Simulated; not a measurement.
# SrCdSb3, PBE: a self-consistent calculation at fixed positions

Program: an electronic-structure code (development build), plane waves with its own PAW datasets. The cell is a crystal's, with a point defect. It was generated, and needn't be a real material.

## Input

Lengths are in Å, energies in eV and positions fractional. Keys for the starting density, mixing and convergence are left out.

```yaml
crystal:
  lattice:
    - [2.397368, 4.262703, 0.028769]
    - [-2.341657, 4.230538, -0.00586]
    - [0.057522, 0.02197, 7.961108]
  atoms:
    - { symbol: Sr, position: [0.025795, 0.051798, 0.004223] }
    - { symbol: Cd, position: [0.366257, 0.296091, 0.639184] }
    - { symbol: Sb, position: [0.469299, 0.772985, 0.379849] }
    - { symbol: Sb, position: [0.358656, 0.346842, 0.26917] }
    - { symbol: Sb, position: [0.667817, 0.687896, 0.749286] }
kpoints:
  mp_grid: { grid: [4, 5, 3], shift: [0.5, 0.5, 0.5] }
magnetization:
  spin_polarized: false
scf:
  occupations: { method: gaussian, width: 0.0231 }
  lower_state_search: "off"
hamiltonian:
  pseudopotentials: { kind: paw }
  xc: pbe
basis:
  ecutwfc: 420
```

## Result

- Free energy: -31252.1385 eV per cell, -6250.4277 eV per atom (its zero depends on the PAW datasets)
- Energy extrapolated to zero smearing: -31252.1379 eV per cell
- Valence electrons: 75
- k-points at the start of the run: 30
- Spin: not polarised

Electrons near each atom are the smooth valence density's integral over a sphere (radii in Å: Sr 1.40, Cd 1.40, Sb 1.40). The spheres may overlap, only waves up to 11 Å⁻¹ are summed, and the values aren't ionic charges.

| Atom | Electrons |
|---|---|
| Sr 1 | 8.00 |
| Cd 2 | 18.75 |
| Sb 3 | 13.22 |
| Sb 4 | 13.31 |
| Sb 5 | 13.18 |

Long-wave Fourier components of the smooth valence density, as its integral over the cell times exp(-iG·r), in electrons:

| h k l | d, Å | Re | Im |
|---|---|---|---|
| 0 0 1 | 7.960 | -15.1 | 4.83 |
| 1 1 0 | 4.246 | -12.3 | 1.48 |
| 1 0 0 | 4.162 | -27.8 | -13.9 |
| 0 1 0 | 4.115 | -7.61 | -5.15 |
| 0 0 2 | 3.980 | -17.5 | -2.46 |
| 1 1 1 | 3.755 | 11.3 | -14.9 |
| 1 1 -1 | 3.738 | 9.07 | 5.54 |
| 1 0 1 | 3.711 | 10.5 | 9.04 |
| 0 1 -1 | 3.670 | 7.66 | 3.60 |
| 1 0 -1 | 3.665 | 29.6 | 8.31 |
| 0 1 1 | 3.640 | 7.72 | -1.46 |
| 1 1 2 | 2.912 | 30.4 | 0.60 |
| 1 0 2 | 2.899 | 8.56 | -1.39 |
| 1 1 -2 | 2.896 | -4.73 | -12.3 |

This state isn't known to be the ground state.
